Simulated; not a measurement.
# KYbGa2, HSE06: a self-consistent calculation at fixed positions

Program: an electronic-structure code (development build), plane waves with its own PAW datasets. The cell is a known structure type with other elements put in, at an estimated volume. It was generated, and needn't be a real material.

## Input

Lengths are in Å, energies in eV and positions fractional. Keys for the starting density, mixing and convergence are left out.

```yaml
crystal:
  lattice:
    - [1.957111, 3.389816, 0.0]
    - [-1.957111, 3.389816, 0.0]
    - [-1.957111, 1.129936, 7.203532]
  atoms:
    - { symbol: K, position: [0.5, 0.0, 0.5] }
    - { symbol: Yb, position: [0.0, 0.0, 0.0] }
    - { symbol: Ga, position: [0.2653, 0.4694, 0.7959] }
    - { symbol: Ga, position: [0.7347, 0.5306, 0.2041] }
kpoints:
  mp_grid: { grid: [3, 3, 2], shift: [0, 0, 0] }
magnetization:
  spin_polarized: false
scf:
  occupations: { method: fermi_dirac, width: 0.0922 }
hamiltonian:
  pseudopotentials: { kind: paw }
  xc: hse06
basis:
  ecutwfc: 420
```

## Result

The hybrid ran on the mesh above. Its free energy and density were then corrected to a 5×6×3 mesh, by adding the change that a PBE run showed between the two meshes.

- Free energy: -22897.1714 eV per cell, -5724.2929 eV per atom (its zero depends on the PAW datasets)
- Valence electrons: 59
- k-points at the start of the run: 8
- Spin: not polarised

Electrons near each atom are the smooth valence density's integral over a sphere (radii in Å: K 1.40, Yb 1.40, Ga 1.40). The spheres may overlap, only waves up to 11 Å⁻¹ are summed, and the values aren't ionic charges.

| Atom | Electrons |
|---|---|
| K 1 | 7.96 |
| Yb 2 | 22.36 |
| Ga 3 | 12.00 |
| Ga 4 | 12.00 |

Long-wave Fourier components of the smooth valence density, as its integral over the cell times exp(-iG·r), in electrons:

| h k l | d, Å | Re | Im |
|---|---|---|---|
| 0 0 1 | 7.204 | 21.2 | 0.00 |
| 0 0 2 | 3.602 | 7.32 | 0.00 |
| 0 1 1 | 3.349 | 10.1 | 0.00 |
| 1 0 0 | 3.349 | 10.1 | 0.00 |
| 1 1 0 | 3.349 | 10.1 | 0.00 |
| 0 1 0 | 3.234 | 4.10 | 0.00 |
| 1 0 -1 | 3.234 | 4.08 | 0.00 |
| 1 1 1 | 3.234 | 4.09 | 0.00 |
| 1 1 -1 | 2.871 | 37.2 | 0.00 |
| 0 1 2 | 2.871 | 37.2 | 0.00 |
| 1 0 1 | 2.871 | 37.2 | 0.00 |
| 0 1 -1 | 2.667 | 3.02 | 0.00 |
| 1 1 2 | 2.667 | 3.01 | 0.00 |
| 1 0 -2 | 2.667 | 3.01 | 0.00 |

This state isn't known to be the ground state.
